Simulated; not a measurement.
# KO2Tb, a composed functional: a self-consistent calculation at fixed positions

Program: an electronic-structure code (development build), plane waves with its own PAW datasets. The cell is a known structure type with other elements put in, then strained and with its atoms displaced. It was generated, and needn't be a real material.

## Input

Lengths are in Å, energies in eV and positions fractional. Keys for the starting density, mixing and convergence are left out.

```yaml
crystal:
  lattice:
    - [3.379763, -0.029599, -0.052841]
    - [-1.715515, 2.959735, -0.003044]
    - [-0.078322, -2.024719, 6.247876]
  atoms:
    - { symbol: K, position: [0.004389, 0.976193, 0.977648], spin: 0.0 }
    - { symbol: O, position: [0.235819, 0.478534, 0.719233], spin: 0.0 }
    - { symbol: O, position: [0.738282, 0.575658, 0.267837], spin: 0.0 }
    - { symbol: Tb, position: [0.511693, 0.99419, 0.499305], spin: 6.0 }
kpoints:
  mp_grid: { grid: [6, 6, 3], shift: [0, 0, 0] }
magnetization:
  spin_polarized: true
scf:
  occupations: { method: fermi_dirac, width: 0.0779 }
hamiltonian:
  pseudopotentials: { kind: paw }
  xc:
    exchange: pbe
    correlation: pbe
    exx: { coeff: 0.1, omega: 0.111 }
basis:
  ecutwfc: 420
```

## Result

- Free energy: -12622.2420 eV per cell, -3155.5605 eV per atom (its zero depends on the PAW datasets)
- Energy extrapolated to zero smearing: -12622.2420 eV per cell
- Valence electrons: 40
- k-points at the start of the run: 56
- Spin: collinear
- Total spin moment of the cell: about 6.0 μB

Electrons near each atom are the smooth valence density's integral over a sphere (radii in Å: K 1.40, O 0.95, Tb 1.40). The spheres may overlap, only waves up to 11 Å⁻¹ are summed, and the values aren't ionic charges. The spin moments are the program's own, from other spheres that don't overlap.

| Atom | Electrons | Spin moment, μB |
|---|---|---|
| K 1 | 8.01 | 0.00 |
| O 2 | 5.68 | 0.00 |
| O 3 | 5.64 | 0.00 |
| Tb 4 | 16.81 | 5.86 |

Long-wave Fourier components of the smooth valence density, as its integral over the cell times exp(-iG·r), in electrons:

| h k l | d, Å | Re | Im |
|---|---|---|---|
| 0 0 1 | 6.225 | -10.6 | 0.90 |
| 0 0 2 | 3.112 | 7.95 | 0.82 |
| 1 -1 0 | 2.925 | -3.73 | 1.04 |
| 0 1 -1 | 2.917 | -7.65 | -0.03 |
| 1 0 0 | 2.857 | -6.10 | 0.67 |
| 1 0 -1 | 2.806 | 6.96 | -2.00 |
| 1 -1 1 | 2.802 | 7.34 | -3.82 |
| 0 1 0 | 2.792 | 7.40 | 2.51 |
| 1 -1 -1 | 2.515 | 20.9 | -0.92 |
| 0 1 -2 | 2.513 | 21.9 | -2.27 |
| 1 0 1 | 2.428 | 21.1 | 0.73 |
| 1 0 -2 | 2.337 | -3.36 | -0.40 |
| 1 -1 2 | 2.297 | -5.20 | 1.33 |
| 0 1 1 | 2.290 | -2.28 | 0.27 |

This state isn't known to be the ground state. An open f shell has many self-consistent states, and a run often ends in a higher one.
